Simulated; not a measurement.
# Si2Se2Zr2, RPBE: a self-consistent calculation at fixed positions

Program: an electronic-structure code (development build), plane waves with its own PAW datasets. The cell is a crystal's, with a point defect. It was generated, and needn't be a real material.

## Input

Lengths are in Å, energies in eV and positions fractional. Keys for the starting density, mixing and convergence are left out.

```yaml
crystal:
  lattice:
    - [3.786463, 0.039356, 0.053325]
    - [0.039356, 3.725425, 0.037543]
    - [0.1212, 0.08533, 8.266954]
  atoms:
    - { symbol: Si, position: [0.016904, 0.49502, 0.635235] }
    - { symbol: Se, position: [0.475765, 0.037234, 0.384807] }
    - { symbol: Si, position: [0.024979, 0.943485, 0.979471] }
    - { symbol: Se, position: [0.497733, 0.477717, 0.986781] }
    - { symbol: Zr, position: [0.984191, 0.507609, 0.25656] }
    - { symbol: Zr, position: [0.49331, 0.034467, 0.730887] }
kpoints:
  mp_grid: { grid: [5, 5, 2], shift: [0.5, 0.0, 0.0] }
magnetization:
  spin_polarized: false
scf:
  occupations: { method: fermi_dirac }
  lower_state_search: "off"
hamiltonian:
  pseudopotentials: { kind: paw }
  xc: rpbe
basis:
  ecutwfc: 420
```

## Result

- Free energy: -20612.6142 eV per cell, -3435.4357 eV per atom (its zero depends on the PAW datasets)
- Energy extrapolated to zero smearing: -20612.5700 eV per cell
- Valence electrons: 64
- k-points at the start of the run: 26
- Spin: not polarised

Electrons near each atom are the smooth valence density's integral over a sphere (radii in Å: Si 1.40, Se 1.40, Zr 1.40). The spheres may overlap, only waves up to 11 Å⁻¹ are summed, and the values aren't ionic charges.

| Atom | Electrons |
|---|---|
| Si 1 | 3.26 |
| Se 2 | 15.10 |
| Si 3 | 3.40 |
| Se 4 | 15.21 |
| Zr 5 | 9.92 |
| Zr 6 | 10.16 |

Long-wave Fourier components of the smooth valence density, as the integral over the cell of the density times exp(-iG·r), in electrons:

| h k l | d, Å | Re | Im |
|---|---|---|---|
| 0 0 1 | 8.263 | 3.03 | -5.73 |
| 0 0 2 | 4.132 | 0.12 | 12.0 |
| 1 0 0 | 3.785 | -20.9 | -2.12 |
| 0 1 0 | 3.724 | -0.35 | -5.27 |
| 1 0 1 | 3.479 | -1.97 | -4.49 |
| 0 1 1 | 3.421 | -18.1 | 4.96 |
| 1 0 -1 | 3.405 | -1.89 | 6.43 |
| 0 1 -1 | 3.370 | -18.2 | -2.61 |
| 1 0 2 | 2.831 | -9.48 | -11.7 |
| 0 1 2 | 2.794 | -5.58 | 7.22 |
| 0 0 3 | 2.754 | 19.6 | -5.10 |
| 1 0 -2 | 2.752 | -12.2 | 10.0 |
| 0 1 -2 | 2.739 | -10.0 | -8.06 |
| 1 1 0 | 2.682 | -10.2 | 3.18 |

This state isn't known to be the ground state.
